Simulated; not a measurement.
# Cr6Ir2, r2SCAN: a self-consistent calculation at fixed positions

Program: an electronic-structure code (development build), plane waves with its own PAW datasets. The cell is strained, with displaced atoms. It was generated, and needn't be a real material.

## Input

Lengths are in Å, energies in eV and positions fractional. Keys for the starting density, mixing and convergence are left out.

```yaml
crystal:
  lattice:
    - [4.743047, 0.049001, -0.051448]
    - [0.049001, 4.58821, 0.084283]
    - [-0.051448, 0.084283, 4.808484]
  atoms:
    - { symbol: Cr, position: [0.274352, 0.098717, 0.522313] }
    - { symbol: Cr, position: [0.566471, 0.782188, 0.016445] }
    - { symbol: Cr, position: [0.777265, 0.031006, 0.446604] }
    - { symbol: Cr, position: [0.45327, 0.228695, 0.992178] }
    - { symbol: Cr, position: [0.016661, 0.494281, 0.788073] }
    - { symbol: Cr, position: [0.957663, 0.518964, 0.25032] }
    - { symbol: Ir, position: [0.006263, 0.060411, 0.012471] }
    - { symbol: Ir, position: [0.505023, 0.493888, 0.495375] }
kpoints:
  mp_grid: { grid: [4, 4, 4], shift: [0.0, 0.5, 0.0] }
magnetization:
  spin_polarized: false
scf:
  occupations: { method: fermi_dirac, width: 0.1 }
  lower_state_search: "off"
hamiltonian:
  pseudopotentials: { kind: paw }
  xc: r2scan
basis:
  ecutwfc: 500
```

## Result

- Free energy: -44189.1606 eV per cell, -5523.6451 eV per atom (its zero depends on the PAW datasets)
- Energy extrapolated to zero smearing: -44189.0050 eV per cell
- Valence electrons: 118
- k-points at the start of the run: 32
- Spin: not polarised

Electrons near each atom are the smooth valence density's integral over a sphere (radii in Å: Cr 1.40, Ir 1.40). The spheres may overlap, only waves up to 11 Å⁻¹ are summed, and the values aren't ionic charges.

| Atom | Electrons |
|---|---|
| Cr 1 | 14.17 |
| Cr 2 | 13.92 |
| Cr 3 | 13.90 |
| Cr 4 | 14.21 |
| Cr 5 | 13.98 |
| Cr 6 | 14.00 |
| Ir 7 | 16.60 |
| Ir 8 | 16.40 |

Long-wave Fourier components of the smooth valence density, as its integral over the cell times exp(-iG·r), in electrons:

| h k l | d, Å | Re | Im |
|---|---|---|---|
| 0 0 1 | 4.805 | 3.44 | -4.69 |
| 1 0 0 | 4.741 | 1.24 | 3.10 |
| 0 1 0 | 4.585 | 0.65 | -13.6 |
| 1 0 -1 | 3.413 | -3.46 | 1.47 |
| 0 1 1 | 3.379 | 7.73 | 1.27 |
| 1 0 1 | 3.338 | 14.3 | -0.24 |
| 1 1 0 | 3.332 | -12.5 | -2.03 |
| 1 -1 0 | 3.261 | 9.76 | 1.46 |
| 0 1 -1 | 3.259 | 1.60 | 6.24 |
| 1 1 1 | 2.752 | -8.37 | -6.59 |
| 1 -1 -1 | 2.751 | -4.15 | 4.05 |
| 1 1 -1 | 2.724 | -8.85 | -1.93 |
| 1 -1 1 | 2.648 | -2.00 | 2.45 |
| 0 0 2 | 2.403 | 29.7 | 4.82 |

This state isn't known to be the ground state.
